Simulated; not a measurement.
# PCH4, HSE06: a self-consistent calculation at fixed positions

Program: an electronic-structure code (development build), plane waves with its own PAW datasets. The system is an isolated atom, molecule or cluster in a periodic box.

## Input

Lengths are in Å, energies in eV and positions fractional. Keys for the starting density, mixing and convergence are left out.

```yaml
crystal:
  lattice:
    - [10.575028, 0.0, 0.0]
    - [0.0, 10.609729, 0.0]
    - [0.0, 0.0, 11.312435]
  atoms:
    - { symbol: P, position: [0.546144767, 0.609248822, 0.510980134], spin: 0.0 }
    - { symbol: C, position: [0.556034419, 0.443956508, 0.46827322], spin: 1.0 }
    - { symbol: H, position: [0.415251779, 0.609346448, 0.53267617], spin: 0.0 }
    - { symbol: H, position: [0.584748221, 0.594269732, 0.627355228], spin: 0.0 }
    - { symbol: H, position: [0.477964158, 0.390653552, 0.497173866], spin: 0.0 }
    - { symbol: H, position: [0.561834548, 0.438462846, 0.372644772], spin: 0.0 }
kpoints:
  mp_grid: { grid: [1, 1, 1], shift: [0, 0, 0] }
magnetization:
  spin_polarized: true
scf:
  occupations: { method: fermi_dirac, width: 0.012 }
hamiltonian:
  pseudopotentials: { kind: paw }
  xc: hse06
basis:
  ecutwfc: 420
```

## Result

- Free energy: -1068.8385 eV per cell, -178.1398 eV per atom (its zero depends on the PAW datasets)
- Valence electrons: 13
- k-points at the start of the run: 1
- Spin: collinear
- Total spin moment of the cell: about 1.0 μB

Electrons near each atom are the smooth valence density's integral over a sphere (radii in Å: P 1.39, C 1.06, H 0.66). The spheres may overlap, only waves up to 11 Å⁻¹ are summed, and the values aren't ionic charges. The spin moments are the program's own, from other spheres that don't overlap.

| Atom | Electrons | Spin moment, μB |
|---|---|---|
| P 1 | 5.21 | 0.00 |
| C 2 | 4.18 | 0.16 |
| H 3 | 0.76 | 0.02 |
| H 4 | 0.77 | 0.02 |
| H 5 | 0.92 | 0.00 |
| H 6 | 0.88 | 0.00 |

Long-wave Fourier components of the smooth valence density, as its integral over the cell times exp(-iG·r), in electrons:

| h k l | d, Å | Re | Im |
|---|---|---|---|
| 0 0 1 | 11.312 | -11.7 | -0.28 |
| 0 1 0 | 10.610 | -10.3 | 1.83 |
| 1 0 0 | 10.575 | -11.5 | 2.95 |
| 0 1 1 | 7.739 | 8.08 | -1.26 |
| 0 1 -1 | 7.739 | 10.4 | -1.98 |
| 1 0 1 | 7.725 | 10.6 | -2.24 |
| 1 0 -1 | 7.725 | 10.2 | -2.84 |
| 1 1 0 | 7.490 | 8.84 | -3.87 |
| 1 -1 0 | 7.490 | 9.38 | -0.90 |
| 1 1 1 | 6.245 | -7.19 | 2.69 |
| 1 1 -1 | 6.245 | -8.78 | 4.04 |
| 1 -1 1 | 6.245 | -9.60 | 0.69 |
| 1 -1 -1 | 6.245 | -7.21 | 0.79 |
| 0 0 2 | 5.656 | 8.55 | 0.55 |

This state isn't known to be the ground state.
